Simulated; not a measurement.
# S2Rh2, BLYP: a self-consistent calculation at fixed positions

Program: an electronic-structure code (development build), plane waves with its own PAW datasets. The cell is a known structure type with other elements put in, then strained and with its atoms displaced. It was generated, and needn't be a real material.

## Input

Lengths are in Å, energies in eV and positions fractional. Keys for the starting density, mixing and convergence are left out.

```yaml
crystal:
  lattice:
    - [1.676053, 2.91201, 0.06592]
    - [-1.721372, 2.938175, -0.049887]
    - [0.175454, 0.014025, 5.155234]
  atoms:
    - { symbol: S, position: [0.3241, 0.343484, 0.262731] }
    - { symbol: S, position: [0.667073, 0.66649, 0.742234] }
    - { symbol: Rh, position: [0.005919, 0.003904, 0.994768] }
    - { symbol: Rh, position: [0.00576, 0.994977, 0.506449] }
kpoints:
  mp_grid: { grid: [6, 6, 4], shift: [0.0, 0.5, 0.5] }
magnetization:
  spin_polarized: false
scf:
  occupations: { method: gaussian, width: 0.0518 }
  lower_state_search: "off"
hamiltonian:
  pseudopotentials: { kind: paw }
  xc: blyp
basis:
  ecutwfc: 420
```

## Result

- Free energy: -14646.2051 eV per cell, -3661.5513 eV per atom (its zero depends on the PAW datasets)
- Energy extrapolated to zero smearing: -14646.2038 eV per cell
- Valence electrons: 46
- k-points at the start of the run: 72
- Spin: not polarised

Electrons near each atom are the smooth valence density's integral over a sphere (radii in Å: S 1.32, Rh 1.40). The spheres may overlap, only waves up to 11 Å⁻¹ are summed, and the values aren't ionic charges.

| Atom | Electrons |
|---|---|
| S 1 | 5.94 |
| S 2 | 6.04 |
| Rh 3 | 16.87 |
| Rh 4 | 17.08 |

Long-wave Fourier components of the smooth valence density, as its integral over the cell times exp(-iG·r), in electrons:

| h k l | d, Å | Re | Im |
|---|---|---|---|
| 0 0 1 | 5.146 | -0.56 | 1.06 |
| 0 1 0 | 2.954 | 18.5 | 0.16 |
| 1 1 0 | 2.925 | 18.5 | -0.69 |
| 1 0 0 | 2.914 | 18.6 | -0.85 |
| 0 1 -1 | 2.627 | 3.58 | -1.30 |
| 1 0 1 | 2.606 | -3.35 | 0.65 |
| 0 0 2 | 2.573 | 14.8 | -0.02 |
| 1 1 1 | 2.550 | 3.42 | 0.09 |
| 1 1 -1 | 2.536 | -3.16 | -1.25 |
| 0 1 1 | 2.502 | -2.95 | 0.30 |
| 1 0 -1 | 2.471 | 3.19 | -0.54 |
| 0 1 -2 | 1.997 | 14.0 | 0.15 |
| 1 0 2 | 1.991 | 14.3 | -0.60 |
| 1 1 2 | 1.938 | 13.3 | -0.54 |

This state isn't known to be the ground state.
